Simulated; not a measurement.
# CrCo, PBE: a self-consistent calculation at fixed positions

Program: an electronic-structure code (development build), plane waves with its own PAW datasets. The cell is a known structure type with other elements put in, at an estimated volume. It was generated, and needn't be a real material.

## Input

Lengths are in Å, energies in eV and positions fractional. Keys for the starting density, mixing and convergence are left out.

```yaml
crystal:
  lattice:
    - [2.63176717, 0.0, 0.0]
    - [-1.31588358, 2.27917722, 0.0]
    - [0.0, 0.0, 4.26346281]
  atoms:
    - { symbol: Cr, position: [0.333333333, 0.666666667, 0.25], spin: 2.95, spin_axis: [0.0, 0.0, 1.0] }
    - { symbol: Co, position: [0.666666667, 0.333333333, 0.75], spin: 2.95, spin_axis: [0.86603, 0.0, -0.5] }
kpoints:
  mp_grid: { grid: [8, 8, 4], shift: [0.0, 0.0, 0.5] }
magnetization:
  noncollinear: true
  spin_orbit: false
scf:
  occupations: { method: fermi_dirac }
hamiltonian:
  pseudopotentials: { kind: paw }
  xc: pbe
basis:
  ecutwfc: 420
```

## Result

The moments were held by a constraint that the input above leaves out: spin_locking {"lock_directions": true}.

- Free energy: -8503.3421 eV per cell, -4251.6710 eV per atom (its zero depends on the PAW datasets)
- Energy extrapolated to zero smearing: -8503.2862 eV per cell
- Valence electrons: 31
- k-points at the start of the run: 20
- Spin: spinor wavefunctions, with every site's spin moment under 0.01 μB

Electrons near each atom are the smooth valence density's integral over a sphere (radii in Å: Cr 1.40, Co 1.39). The spheres may overlap, only waves up to 11 Å⁻¹ are summed, and the values aren't ionic charges.

| Atom | Electrons |
|---|---|
| Cr 1 | 13.57 |
| Co 2 | 16.73 |

Long-wave Fourier components of the smooth valence density, as its integral over the cell times exp(-iG·r), in electrons:

| h k l | d, Å | Re | Im |
|---|---|---|---|
| 0 0 1 | 4.263 | 0.00 | 3.20 |
| 0 1 0 | 2.279 | -9.01 | -2.71 |
| 1 0 0 | 2.279 | -9.01 | 2.71 |
| 1 -1 0 | 2.279 | -9.01 | -2.71 |
| 0 0 2 | 2.132 | -17.0 | 0.00 |
| 0 1 1 | 2.010 | 14.0 | -1.50 |
| 0 1 -1 | 2.010 | -14.0 | 1.50 |
| 1 -1 1 | 2.010 | 14.0 | -1.50 |
| 1 -1 -1 | 2.010 | -14.0 | 1.50 |
| 1 0 1 | 2.010 | -14.0 | -1.50 |
| 1 0 -1 | 2.010 | 14.0 | 1.50 |
| 0 1 2 | 1.557 | 6.08 | 2.28 |
| 0 1 -2 | 1.557 | 6.08 | 2.28 |
| 1 0 2 | 1.557 | 6.08 | -2.28 |
